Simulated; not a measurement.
# Ba2Ti2O6, PBE +U: a self-consistent calculation at fixed positions

Program: an electronic-structure code (development build), plane waves with its own PAW datasets. The cell matches entry 1507756 of the Crystallography Open Database, at 0.977 times its volume per atom.

## Input

Lengths are in Å, energies in eV and positions fractional. Keys for the starting density, mixing and convergence are left out.

```yaml
crystal:
  lattice:
    - [3.96878129, 0.0, 3.98574826]
    - [0.0, 3.96878129, 0.0]
    - [3.96878129, 0.0, -3.98574826]
  atoms:
    - { symbol: Ba, position: [0.0, 0.0, 0.0] }
    - { symbol: Ba, position: [0.5, 0.0, 0.5] }
    - { symbol: Ti, position: [0.491, 0.5, 0.009] }
    - { symbol: Ti, position: [0.991, 0.5, 0.509] }
    - { symbol: O, position: [0.258, 0.5, 0.242] }
    - { symbol: O, position: [0.758, 0.5, 0.742] }
    - { symbol: O, position: [0.0075, 0.0, 0.4925] }
    - { symbol: O, position: [0.5075, 0.0, 0.9925] }
    - { symbol: O, position: [0.2575, 0.5, 0.7425] }
    - { symbol: O, position: [0.7575, 0.5, 0.2425] }
kpoints:
  mp_grid: { grid: [3, 5, 3], shift: [0.0, 0.5, 0.0] }
magnetization:
  spin_polarized: true
scf:
  occupations: { method: cold, width: 0.1142 }
hamiltonian:
  pseudopotentials: { kind: paw }
  xc: pbe
  hubbard:
    projectors: all-electron-ortho-atomic
    sites: [{ species: Ti, l: d, u_eff: 6.27 }]
basis:
  ecutwfc: 420
```

## Result

- Free energy: -20308.2856 eV per cell, -2030.8286 eV per atom (its zero depends on the PAW datasets)
- Energy extrapolated to zero smearing: -20308.2856 eV per cell
- Valence electrons: 80
- k-points at the start of the run: 12
- Spin: collinear, with every site's spin moment under 0.01 μB

Electrons near each atom are the smooth valence density's integral over a sphere (radii in Å: Ba 1.40, Ti 1.40, O 0.95). The spheres may overlap, only waves up to 11 Å⁻¹ are summed, and the values aren't ionic charges.

| Atom | Electrons |
|---|---|
| Ba 1 | 7.47 |
| Ba 2 | 7.47 |
| Ti 3 | 11.73 |
| Ti 4 | 11.73 |
| O 5 | 5.77 |
| O 6 | 5.77 |
| O 7 | 5.76 |
| O 8 | 5.76 |
| O 9 | 5.76 |
| O 10 | 5.76 |

Long-wave Fourier components of the smooth valence density, as its integral over the cell times exp(-iG·r), in electrons:

| h k l | d, Å | Re | Im |
|---|---|---|---|
| 1 0 -1 | 3.986 | -16.7 | -1.05 |
| 0 1 0 | 3.969 | -16.8 | 0.00 |
| 1 0 1 | 3.969 | -16.8 | 0.00 |
| 0 0 2 | 2.812 | 10.7 | -2.44 |
| 1 1 -1 | 2.812 | 10.7 | 2.44 |
| 1 -1 -1 | 2.812 | 10.7 | 2.44 |
| 2 0 0 | 2.812 | 10.7 | 2.44 |
| 1 1 1 | 2.806 | 10.7 | 0.00 |
| 1 -1 1 | 2.806 | 10.7 | 0.00 |
| 0 1 2 | 2.295 | 14.1 | 3.40 |
| 0 1 -2 | 2.295 | 14.1 | -3.40 |
| 2 1 0 | 2.295 | 14.1 | -3.40 |
| 2 -1 0 | 2.295 | 14.1 | -3.40 |
| 2 0 -2 | 1.993 | 28.9 | -1.45 |

This state isn't known to be the ground state.
